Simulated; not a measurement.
# O8P2Ge2, r2SCAN: a self-consistent calculation at fixed positions

Program: an electronic-structure code (development build), plane waves with its own PAW datasets. The cell is a known structure type with other elements put in, then strained and with its atoms displaced. It was generated, and needn't be a real material.

## Input

Lengths are in Å, energies in eV and positions fractional. Keys for the starting density, mixing and convergence are left out.

```yaml
crystal:
  lattice:
    - [2.563286, 3.807707, -0.001777]
    - [2.548416, -3.797653, -0.007993]
    - [0.012456, -0.005358, -6.507505]
  atoms:
    - { symbol: O, position: [0.743498, 0.768785, 0.759477] }
    - { symbol: O, position: [0.266199, 0.217619, 0.24498] }
    - { symbol: O, position: [0.760753, 0.710093, 0.236416] }
    - { symbol: O, position: [0.217858, 0.266314, 0.742819] }
    - { symbol: P, position: [0.341995, 0.620585, 0.753403] }
    - { symbol: P, position: [0.638104, 0.382843, 0.258166] }
    - { symbol: Ge, position: [0.98631, 0.994653, 0.004807] }
    - { symbol: Ge, position: [0.01389, 0.014117, 0.508096] }
    - { symbol: O, position: [0.235679, 0.753882, 0.944958] }
    - { symbol: O, position: [0.732631, 0.241081, 0.449427] }
    - { symbol: O, position: [0.760865, 0.264015, 0.044138] }
    - { symbol: O, position: [0.244932, 0.75907, 0.570764] }
kpoints:
  mp_grid: { grid: [4, 4, 3], shift: [0.5, 0.0, 0.0] }
magnetization:
  spin_polarized: false
scf:
  occupations: { method: cold, width: 0.0168 }
  lower_state_search: "off"
hamiltonian:
  pseudopotentials: { kind: paw }
  xc: r2scan
basis:
  ecutwfc: 500
```

## Result

- Free energy: -14671.2261 eV per cell, -1222.6022 eV per atom (its zero depends on the PAW datasets)
- Energy extrapolated to zero smearing: -14671.2260 eV per cell
- Valence electrons: 86
- k-points at the start of the run: 24
- Spin: not polarised

Electrons near each atom are the smooth valence density's integral over a sphere (radii in Å: O 0.95, P 1.39, Ge 1.40). The spheres may overlap, only waves up to 11 Å⁻¹ are summed, and the values aren't ionic charges.

| Atom | Electrons |
|---|---|
| O 1 | 5.82 |
| O 2 | 5.92 |
| O 3 | 6.13 |
| O 4 | 6.02 |
| P 5 | 9.44 |
| P 6 | 9.80 |
| Ge 7 | 13.53 |
| Ge 8 | 13.49 |
| O 9 | 5.96 |
| O 10 | 5.94 |
| O 11 | 5.84 |
| O 12 | 6.04 |

Long-wave Fourier components of the smooth valence density, as its integral over the cell times exp(-iG·r), in electrons:

| h k l | d, Å | Re | Im |
|---|---|---|---|
| 0 0 1 | 6.508 | 0.86 | 1.29 |
| 1 0 0 | 4.250 | 20.0 | -0.03 |
| 0 1 0 | 4.235 | 18.3 | -0.60 |
| 1 -1 0 | 3.803 | 19.6 | -1.67 |
| 1 0 1 | 3.562 | 10.9 | 3.97 |
| 0 1 1 | 3.556 | -10.3 | 2.96 |
| 1 0 -1 | 3.555 | -8.87 | 0.66 |
| 0 1 -1 | 3.543 | 8.59 | 1.48 |
| 1 -1 -1 | 3.286 | 8.48 | 1.25 |
| 1 -1 1 | 3.281 | -7.95 | -0.33 |
| 0 0 2 | 3.254 | 12.0 | -2.60 |
| 1 0 2 | 2.586 | 17.0 | -0.80 |
| 0 1 2 | 2.585 | 19.6 | -2.40 |
| 1 0 -2 | 2.581 | 19.7 | 2.91 |

This state isn't known to be the ground state.
